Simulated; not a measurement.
# Sr2F12Pb2, r2SCAN: a self-consistent calculation at fixed positions

Program: an electronic-structure code (development build), plane waves with its own PAW datasets. The cell is strained, with displaced atoms. It was generated, and needn't be a real material.

## Input

Lengths are in Å, energies in eV and positions fractional. Keys for the starting density, mixing and convergence are left out.

```yaml
crystal:
  lattice:
    - [5.293686, -0.018398, -0.033023]
    - [-0.018398, 5.250068, 0.06614]
    - [-0.056792, 0.113746, 8.977865]
  atoms:
    - { symbol: Sr, position: [0.007151, 0.003004, 0.99606] }
    - { symbol: Sr, position: [0.010072, 0.994861, 0.49375] }
    - { symbol: F, position: [0.205422, 0.199934, 0.245109] }
    - { symbol: F, position: [0.802998, 0.197376, 0.742638] }
    - { symbol: F, position: [0.808081, 0.811343, 0.253709] }
    - { symbol: F, position: [0.217231, 0.802547, 0.753778] }
    - { symbol: F, position: [0.807224, 0.80125, 0.748373] }
    - { symbol: F, position: [0.201149, 0.810659, 0.252755] }
    - { symbol: F, position: [0.199096, 0.19959, 0.747] }
    - { symbol: F, position: [0.785555, 0.205352, 0.244264] }
    - { symbol: F, position: [0.996075, 0.497135, 0.500536] }
    - { symbol: F, position: [0.512804, 0.99583, 0.004147] }
    - { symbol: F, position: [0.509399, 0.489805, 0.003123] }
    - { symbol: F, position: [0.503912, 0.486107, 0.500043] }
    - { symbol: Pb, position: [0.501896, 0.483974, 0.250214] }
    - { symbol: Pb, position: [0.495354, 0.50507, 0.748044] }
kpoints:
  mp_grid: { grid: [4, 4, 2], shift: [0.5, 0.5, 0.0] }
magnetization:
  spin_polarized: false
scf:
  occupations: { method: fermi_dirac }
  lower_state_search: "off"
hamiltonian:
  pseudopotentials: { kind: paw }
  xc: r2scan
basis:
  ecutwfc: 500
```

## Result

- Free energy: -40673.3820 eV per cell, -2542.0864 eV per atom (its zero depends on the PAW datasets)
- Energy extrapolated to zero smearing: -40673.3126 eV per cell
- Valence electrons: 132
- k-points at the start of the run: 16
- Spin: not polarised

Electrons near each atom are the smooth valence density's integral over a sphere (radii in Å: Sr 1.40, F 0.96, Pb 1.40). The spheres may overlap, only waves up to 11 Å⁻¹ are summed, and the values aren't ionic charges.

| Atom | Electrons |
|---|---|
| Sr 1 | 7.91 |
| Sr 2 | 7.92 |
| F 3 | 6.69 |
| F 4 | 6.65 |
| F 5 | 6.65 |
| F 6 | 6.68 |
| F 7 | 6.66 |
| F 8 | 6.65 |
| F 9 | 6.67 |
| F 10 | 6.69 |
| F 11 | 6.66 |
| F 12 | 6.65 |
| F 13 | 6.69 |
| F 14 | 6.69 |
| Pb 15 | 11.76 |
| Pb 16 | 11.72 |

Long-wave Fourier components of the smooth valence density, as the integral over the cell of the density times exp(-iG·r), in electrons:

| h k l | d, Å | Re | Im |
|---|---|---|---|
| 0 0 1 | 8.975 | -0.35 | -0.41 |
| 1 0 0 | 5.293 | -4.66 | -0.02 |
| 0 1 0 | 5.249 | -2.91 | -1.93 |
| 1 0 -1 | 4.584 | -13.9 | -0.13 |
| 0 1 1 | 4.581 | 11.7 | -0.65 |
| 1 0 1 | 4.535 | -12.5 | 0.81 |
| 0 0 2 | 4.488 | -32.1 | -0.99 |
| 0 1 -1 | 4.482 | 14.8 | 0.49 |
| 1 -1 0 | 3.740 | 32.9 | -2.52 |
| 1 1 0 | 3.715 | 33.7 | 0.78 |
| 1 -1 -1 | 3.485 | 2.64 | 0.92 |
| 0 1 2 | 3.454 | -1.65 | 0.68 |
| 1 0 -2 | 3.444 | 1.17 | -0.11 |
| 1 1 1 | 3.443 | 1.85 | -0.29 |

This state isn't known to be the ground state.
